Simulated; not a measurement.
# O2Sm2Ti, PBEsol +U with spin-orbit coupling: a self-consistent calculation at fixed positions

Program: an electronic-structure code (development build), plane waves with its own PAW datasets. The cell is a known structure type with other elements put in, at an estimated volume. It was generated, and needn't be a real material.

## Input

Lengths are in Å, energies in eV and positions fractional. Keys for the starting density, mixing and convergence are left out.

```yaml
crystal:
  lattice:
    - [0.0, 3.727371, 0.0]
    - [3.727371, 0.0, 0.0]
    - [1.863685, 1.863685, -5.898741]
  atoms:
    - { symbol: O, position: [0.25, 0.75, 0.5] }
    - { symbol: O, position: [0.75, 0.25, 0.5] }
    - { symbol: Sm, position: [0.33996, 0.33996, 0.32008], spin: 5, spin_axis: [0.04799, -0.42269, -0.905] }
    - { symbol: Sm, position: [0.66004, 0.66004, 0.67992], spin: 5, spin_axis: [0.04799, -0.42269, -0.905] }
    - { symbol: Ti, position: [0.0, 0.0, 0.0], spin: 1, spin_axis: [0.04799, -0.42269, -0.905] }
kpoints:
  mp_grid: { grid: [5, 5, 3], shift: [0.0, 0.0, 0.0] }
magnetization:
  noncollinear: true
  spin_orbit: true
scf:
  occupations: { method: fermi_dirac }
hamiltonian:
  pseudopotentials: { kind: paw_fr }
  xc: pbesol
  hubbard:
    projectors: all-electron-ortho-atomic
    sites:
      - { species: Sm, l: f, u_eff: 6.19 }
      - { species: Ti, l: d, u_eff: 5.27 }
basis:
  ecutwfc: 420
```

## Result

- Free energy: -19899.5133 eV per cell, -3979.9027 eV per atom (its zero depends on the PAW datasets)
- Energy extrapolated to zero smearing: -19899.4951 eV per cell
- Valence electrons: 56
- k-points at the start of the run: 38
- Spin: spinor wavefunctions
- Total spin moment of the cell: about (6.3, 6.5, -10.5) μB

Electrons near each atom are the smooth valence density's integral over a sphere (radii in Å: O 0.95, Sm 1.40, Ti 1.40). The spheres may overlap, only waves up to 11 Å⁻¹ are summed, and the values aren't ionic charges. The spin moments are the program's own, under a smooth weight round each atom that overlaps its neighbours', so an atom can show some of a neighbour's spin and they needn't add up to the total.

| Atom | Electrons | Spin moment (x, y, z), μB |
|---|---|---|
| O 1 | 5.86 | 0.17, 0.17, -0.28 |
| O 2 | 5.86 | 0.17, 0.17, -0.28 |
| Sm 3 | 14.17 | 2.24, 2.32, -3.70 |
| Sm 4 | 14.17 | 2.24, 2.32, -3.70 |
| Ti 5 | 10.84 | 0.89, 0.90, -1.53 |

Eigenvalues of the Hubbard occupation matrices (spin and orbital together):

- Sm 3 4f: 0.01 0.01 0.01 0.01 0.01 0.01 0.01 0.02 0.14 0.99 1.00 1.00 1.00 1.00
- Sm 4 4f: 0.01 0.01 0.01 0.01 0.01 0.01 0.01 0.02 0.14 0.99 1.00 1.00 1.00 1.00
- Ti 5 3d: 0.01 0.01 0.01 0.01 0.02 0.02 0.11 0.85 0.89 0.89

Long-wave Fourier components of the smooth valence density, as its integral over the cell times exp(-iG·r), in electrons:

| h k l | d, Å | Re | Im |
|---|---|---|---|
| 0 0 1 | 5.899 | -12.1 | 0.00 |
| 0 1 0 | 3.554 | -2.53 | 0.00 |
| 1 0 0 | 3.554 | -2.53 | 0.00 |
| 0 1 1 | 3.554 | -2.54 | 0.00 |
| 1 0 1 | 3.554 | -2.54 | 0.00 |
| 0 0 2 | 2.949 | 5.59 | 0.00 |
| 0 1 -1 | 2.705 | 22.3 | 0.00 |
| 1 0 -1 | 2.705 | 22.3 | 0.00 |
| 0 1 2 | 2.705 | 22.3 | 0.00 |
| 1 0 2 | 2.705 | 22.3 | 0.00 |
| 1 -1 0 | 2.636 | 13.4 | 0.00 |
| 1 1 1 | 2.636 | 13.4 | 0.00 |
| 1 1 0 | 2.406 | 7.95 | 0.00 |
| 1 -1 1 | 2.406 | 7.95 | 0.00 |

This state isn't known to be the ground state. An open f shell has many self-consistent states, and a run often ends in a higher one.
